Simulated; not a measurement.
# InYb, PBE: a self-consistent calculation at fixed positions

Program: an electronic-structure code (development build), plane waves with its own PAW datasets. The cell is a known structure type with other elements put in, at an estimated volume. It was generated, and needn't be a real material.

## Input

Lengths are in Å, energies in eV and positions fractional. Keys for the starting density, mixing and convergence are left out.

```yaml
crystal:
  lattice:
    - [3.652963, 0.0, 0.0]
    - [0.0, 3.652963, 0.0]
    - [0.0, 0.0, 4.214546]
  atoms:
    - { symbol: In, position: [0.0, 0.0, 0.0] }
    - { symbol: Yb, position: [0.5, 0.5, 0.5] }
kpoints:
  mp_grid: { grid: [5, 5, 4], shift: [0.0, 0.0, 0.0] }
magnetization:
  spin_polarized: false
scf:
  occupations: { method: fermi_dirac }
  lower_state_search: "off"
hamiltonian:
  pseudopotentials: { kind: paw }
  xc: pbe
basis:
  ecutwfc: 420
```

## Result

- Free energy: -19393.8482 eV per cell, -9696.9241 eV per atom (its zero depends on the PAW datasets)
- Energy extrapolated to zero smearing: -19393.8059 eV per cell
- Valence electrons: 37
- k-points at the start of the run: 18
- Spin: not polarised

Electrons near each atom are the smooth valence density's integral over a sphere (radii in Å: In 1.40, Yb 1.40). The spheres may overlap, only waves up to 11 Å⁻¹ are summed, and the values aren't ionic charges.

| Atom | Electrons |
|---|---|
| In 1 | 11.47 |
| Yb 2 | 22.01 |

Long-wave Fourier components of the smooth valence density, as the integral over the cell of the density times exp(-iG·r), in electrons:

| h k l | d, Å | Re | Im |
|---|---|---|---|
| 0 0 1 | 4.215 | -9.67 | 0.00 |
| 0 1 0 | 3.653 | -9.32 | 0.00 |
| 1 0 0 | 3.653 | -9.32 | 0.00 |
| 0 1 1 | 2.760 | 22.5 | 0.00 |
| 0 1 -1 | 2.760 | 22.5 | 0.00 |
| 1 0 1 | 2.760 | 22.5 | 0.00 |
| 1 0 -1 | 2.760 | 22.5 | 0.00 |
| 1 1 0 | 2.583 | 21.4 | 0.00 |
| 1 -1 0 | 2.583 | 21.4 | 0.00 |
| 1 1 1 | 2.202 | -7.85 | 0.00 |
| 1 1 -1 | 2.202 | -7.85 | 0.00 |
| 1 -1 1 | 2.202 | -7.85 | 0.00 |
| 1 -1 -1 | 2.202 | -7.85 | 0.00 |
| 0 0 2 | 2.107 | 17.7 | 0.00 |

This state isn't known to be the ground state.
